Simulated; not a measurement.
# Li2Y4O8, a composed functional: a self-consistent calculation at fixed positions

Program: an electronic-structure code (development build), plane waves with its own PAW datasets. The cell is a known structure type with other elements put in, at an estimated volume. It was generated, and needn't be a real material.

## Input

Lengths are in Å, energies in eV and positions fractional. Keys for the starting density, mixing and convergence are left out.

```yaml
crystal:
  lattice:
    - [0.0, 4.61376, 4.61376]
    - [4.61376, 0.0, 4.61376]
    - [4.61376, 4.61376, 0.0]
  atoms:
    - { symbol: Li, position: [0.0, 0.0, 0.0] }
    - { symbol: Li, position: [0.25, 0.25, 0.25] }
    - { symbol: "Y", position: [0.625, 0.625, 0.625] }
    - { symbol: "Y", position: [0.125, 0.625, 0.625] }
    - { symbol: "Y", position: [0.625, 0.625, 0.125] }
    - { symbol: "Y", position: [0.625, 0.125, 0.625] }
    - { symbol: O, position: [0.39, 0.39, 0.39] }
    - { symbol: O, position: [0.42, 0.86, 0.86] }
    - { symbol: O, position: [0.39, 0.39, 0.83] }
    - { symbol: O, position: [0.86, 0.42, 0.86] }
    - { symbol: O, position: [0.83, 0.39, 0.39] }
    - { symbol: O, position: [0.86, 0.86, 0.86] }
    - { symbol: O, position: [0.39, 0.83, 0.39] }
    - { symbol: O, position: [0.86, 0.86, 0.42] }
kpoints:
  mp_grid: { grid: [4, 4, 4], shift: [0.0, 0.0, 0.0] }
magnetization:
  spin_polarized: false
scf:
  occupations: { method: fermi_dirac, width: 0.043 }
  lower_state_search: "off"
hamiltonian:
  pseudopotentials: { kind: paw }
  xc: { exchange: r2scan, correlation: pbe }
basis:
  ecutwfc: 500
```

## Result

- Free energy: -20414.5763 eV per cell, -1458.1840 eV per atom (its zero depends on the PAW datasets)
- Energy extrapolated to zero smearing: -20414.5171 eV per cell
- Valence electrons: 98
- k-points at the start of the run: 8
- Spin: not polarised

Electrons near each atom are the smooth valence density's integral over a sphere (radii in Å: Li 1.40, Y 1.40, O 0.95). The spheres may overlap, only waves up to 11 Å⁻¹ are summed, and the values aren't ionic charges.

| Atom | Electrons |
|---|---|
| Li 1 | 2.59 |
| Li 2 | 2.59 |
| Y 3 | 9.38 |
| Y 4 | 9.38 |
| Y 5 | 9.38 |
| Y 6 | 9.38 |
| O 7 | 5.75 |
| O 8 | 5.75 |
| O 9 | 5.75 |
| O 10 | 5.75 |
| O 11 | 5.75 |
| O 12 | 5.75 |
| O 13 | 5.75 |
| O 14 | 5.75 |

Long-wave Fourier components of the smooth valence density, as its integral over the cell times exp(-iG·r), in electrons:

| h k l | d, Å | Re | Im |
|---|---|---|---|
| 0 0 1 | 5.327 | -13.8 | 13.8 |
| 0 1 0 | 5.327 | -13.8 | 13.8 |
| 1 0 0 | 5.327 | -13.8 | 13.8 |
| 1 1 1 | 5.327 | -13.8 | -13.8 |
| 1 2 1 | 3.262 | 5.30 | 0.00 |
| 2 1 1 | 3.262 | 5.30 | 0.00 |
| 0 1 -1 | 3.262 | 5.30 | 0.00 |
| 1 0 -1 | 3.262 | 5.30 | 0.00 |
| 1 1 2 | 3.262 | 5.30 | 0.00 |
| 1 -1 0 | 3.262 | 5.30 | 0.00 |
| 0 1 2 | 2.782 | 7.39 | 7.39 |
| 0 2 1 | 2.782 | 7.39 | 7.39 |
| 1 0 2 | 2.782 | 7.39 | 7.39 |
| 1 1 -1 | 2.782 | 7.39 | -7.39 |

This state isn't known to be the ground state.
